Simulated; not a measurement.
# KS2Cr, PBE0: a self-consistent calculation at fixed positions

Program: an electronic-structure code (development build), plane waves with its own PAW datasets. The cell is a known structure type with other elements put in, at an estimated volume. It was generated, and needn't be a real material.

## Input

Lengths are in Å, energies in eV and positions fractional. Keys for the starting density, mixing and convergence are left out.

```yaml
crystal:
  lattice:
    - [3.82828, 0.0, 0.0]
    - [-1.91414, 3.315395, 0.0]
    - [-1.91414, 1.105132, 7.037655]
  atoms:
    - { symbol: K, position: [0.5, 0.5, 0.5] }
    - { symbol: S, position: [0.263, 0.737, 0.789] }
    - { symbol: S, position: [0.737, 0.263, 0.211] }
    - { symbol: Cr, position: [0.0, 0.0, 0.0] }
kpoints:
  mp_grid: { grid: [3, 3, 2], shift: [0, 0, 0] }
magnetization:
  spin_polarized: false
scf:
  occupations: { method: cold, width: 0.2029 }
hamiltonian:
  pseudopotentials: { kind: paw }
  xc: pbe0
basis:
  ecutwfc: 420
```

## Result

The hybrid ran on the mesh above. Its free energy and density were then corrected to a 6×6×3 mesh, by adding the change that a PBE run showed between the two meshes.

- Free energy: -6721.6574 eV per cell, -1680.4143 eV per atom (its zero depends on the PAW datasets)
- Valence electrons: 35
- k-points at the start of the run: 8
- Spin: not polarised

Electrons near each atom are the smooth valence density's integral over a sphere (radii in Å: K 1.40, S 1.32, Cr 1.40). The spheres may overlap, only waves up to 11 Å⁻¹ are summed, and the values aren't ionic charges.

| Atom | Electrons |
|---|---|
| K 1 | 7.91 |
| S 2 | 5.26 |
| S 3 | 5.26 |
| Cr 4 | 12.70 |

Long-wave Fourier components of the smooth valence density, as its integral over the cell times exp(-iG·r), in electrons:

| h k l | d, Å | Re | Im |
|---|---|---|---|
| 0 0 1 | 7.038 | 7.47 | 0.00 |
| 0 0 2 | 3.519 | 9.92 | 0.00 |
| 0 1 0 | 3.275 | 3.76 | 0.00 |
| 1 0 0 | 3.275 | 3.76 | 0.00 |
| 1 -1 -1 | 3.275 | 3.73 | 0.00 |
| 1 0 -1 | 3.163 | 9.12 | 0.00 |
| 0 1 1 | 3.163 | 9.12 | 0.00 |
| 1 -1 0 | 3.163 | 9.10 | 0.00 |
| 0 1 -1 | 2.808 | 17.9 | 0.00 |
| 1 0 1 | 2.808 | 17.9 | 0.00 |
| 1 -1 -2 | 2.808 | 17.9 | 0.00 |
| 1 0 -2 | 2.608 | 2.50 | 0.00 |
| 1 -1 1 | 2.608 | 2.42 | 0.00 |
| 0 1 2 | 2.608 | 2.50 | 0.00 |

A later search on this cell and these settings reached a state 59 meV per atom lower, so the state above isn't the ground state.
